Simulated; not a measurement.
# Zn2Bi2Pb2, a composed functional: a self-consistent calculation at fixed positions

Program: an electronic-structure code (development build), plane waves with its own PAW datasets. The cell is a known structure type with other elements put in, then strained and with its atoms displaced. It was generated, and needn't be a real material.

## Input

Lengths are in Å, energies in eV and positions fractional. Keys for the starting density, mixing and convergence are left out.

```yaml
crystal:
  lattice:
    - [4.794548, -0.004873, -0.001662]
    - [-2.401494, 4.138737, -0.010564]
    - [-0.002493, -0.019746, 7.196139]
  atoms:
    - { symbol: Zn, position: [0.384754, 0.706469, 0.225123] }
    - { symbol: Zn, position: [0.688226, 0.337039, 0.76329] }
    - { symbol: Bi, position: [0.931855, 0.959733, 0.021148] }
    - { symbol: Bi, position: [0.999201, 0.957009, 0.51124] }
    - { symbol: Pb, position: [0.359409, 0.681519, 0.727843] }
    - { symbol: Pb, position: [0.628491, 0.341337, 0.26928] }
kpoints:
  mp_grid: { grid: [4, 4, 3], shift: [0.5, 0.5, 0.0] }
magnetization:
  spin_polarized: false
scf:
  occupations: { method: fermi_dirac }
  lower_state_search: "off"
hamiltonian:
  pseudopotentials: { kind: paw }
  xc:
    exchange: { pbe: { weight: 1.0, kappa: 0.479, mu: 0.28 } }
    correlation: pbe
basis:
  ecutwfc: 420
```

## Result

- Free energy: -55562.3698 eV per cell, -9260.3950 eV per atom (its zero depends on the PAW datasets)
- Energy extrapolated to zero smearing: -55562.3237 eV per cell
- Valence electrons: 82
- k-points at the start of the run: 24
- Spin: not polarised

Electrons near each atom are the smooth valence density's integral over a sphere (radii in Å: Zn 1.40, Bi 1.40, Pb 1.40). The spheres may overlap, only waves up to 11 Å⁻¹ are summed, and the values aren't ionic charges.

| Atom | Electrons |
|---|---|
| Zn 1 | 11.35 |
| Zn 2 | 11.23 |
| Bi 3 | 12.88 |
| Bi 4 | 12.89 |
| Pb 5 | 12.14 |
| Pb 6 | 12.19 |

Long-wave Fourier components of the smooth valence density, as its integral over the cell times exp(-iG·r), in electrons:

| h k l | d, Å | Re | Im |
|---|---|---|---|
| 0 0 1 | 7.196 | -0.61 | -0.74 |
| 1 -1 0 | 4.152 | 3.70 | -0.69 |
| 1 0 0 | 4.144 | -4.09 | 6.46 |
| 0 1 0 | 4.136 | 2.99 | 7.11 |
| 1 -1 1 | 3.600 | -0.56 | 0.79 |
| 0 0 2 | 3.598 | -16.6 | -5.38 |
| 1 0 -1 | 3.597 | 0.18 | 0.36 |
| 0 1 -1 | 3.595 | -1.18 | 2.11 |
| 1 -1 -1 | 3.593 | 0.20 | 8.54 |
| 1 0 1 | 3.586 | -1.70 | 7.11 |
| 0 1 1 | 3.578 | 1.76 | -1.43 |
| 0 1 -2 | 2.722 | 18.4 | 5.48 |
| 1 -1 2 | 2.722 | 32.2 | -2.69 |
| 1 0 -2 | 2.721 | 35.1 | 2.14 |

This state isn't known to be the ground state.
